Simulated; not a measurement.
# NiCYbFeO2, PBE: a self-consistent calculation at fixed positions

Program: an electronic-structure code (development build), plane waves with its own PAW datasets. The cell is a stack of two films. It was generated, and needn't be a real material.

## Input

Lengths are in Å, energies in eV and positions fractional. Keys for the starting density, mixing and convergence are left out.

```yaml
crystal:
  lattice:
    - [3.237071, -0.075851, 0.065579]
    - [0.081634, -3.468832, -0.030578]
    - [0.15487, 0.067097, 7.723668]
  atoms:
    - { symbol: Ni, position: [0.682799, 0.475894, 0.276622] }
    - { symbol: C, position: [0.211749, 0.963381, 0.094606] }
    - { symbol: Yb, position: [0.887666, 0.712614, 0.851225] }
    - { symbol: Fe, position: [0.393474, 0.245173, 0.569032] }
    - { symbol: O, position: [0.395349, 0.717812, 0.562814] }
    - { symbol: O, position: [0.41295, 0.240822, 0.835453] }
kpoints:
  mp_grid: { grid: [6, 5, 3], shift: [0.5, 0.0, 0.5] }
magnetization:
  spin_polarized: false
scf:
  occupations: { method: fermi_dirac }
  lower_state_search: "off"
hamiltonian:
  pseudopotentials: { kind: paw }
  xc: pbe
basis:
  ecutwfc: 420
```

## Result

- Free energy: -25495.9769 eV per cell, -4249.3295 eV per atom (its zero depends on the PAW datasets)
- Energy extrapolated to zero smearing: -25495.8167 eV per cell
- Valence electrons: 74
- k-points at the start of the run: 45
- Spin: not polarised

Electrons near each atom are the smooth valence density's integral over a sphere (radii in Å: Ni 1.38, C 1.06, Yb 1.40, Fe 1.40, O 0.95). The spheres may overlap, only waves up to 11 Å⁻¹ are summed, and the values aren't ionic charges.

| Atom | Electrons |
|---|---|
| Ni 1 | 16.92 |
| C 2 | 3.14 |
| Yb 3 | 22.15 |
| Fe 4 | 16.81 |
| O 5 | 5.77 |
| O 6 | 5.65 |

Long-wave Fourier components of the smooth valence density, as its integral over the cell times exp(-iG·r), in electrons:

| h k l | d, Å | Re | Im |
|---|---|---|---|
| 0 0 1 | 7.718 | -2.54 | 12.4 |
| 0 0 2 | 3.859 | -9.15 | 11.2 |
| 0 1 0 | 3.466 | -16.1 | 3.20 |
| 1 0 0 | 3.232 | -8.99 | 8.97 |
| 0 1 -1 | 3.184 | 10.4 | 5.76 |
| 0 1 1 | 3.139 | -5.33 | 23.8 |
| 1 0 1 | 3.026 | 26.6 | 17.1 |
| 1 0 -1 | 2.939 | 9.55 | 3.19 |
| 0 1 -2 | 2.603 | 27.6 | 4.15 |
| 0 0 3 | 2.573 | -16.6 | 27.9 |
| 0 1 2 | 2.554 | -1.54 | -12.6 |
| 1 0 2 | 2.529 | -23.0 | -4.94 |
| 1 0 -2 | 2.429 | 14.6 | -31.9 |
| 1 1 0 | 2.422 | -9.74 | 5.14 |

This state isn't known to be the ground state.
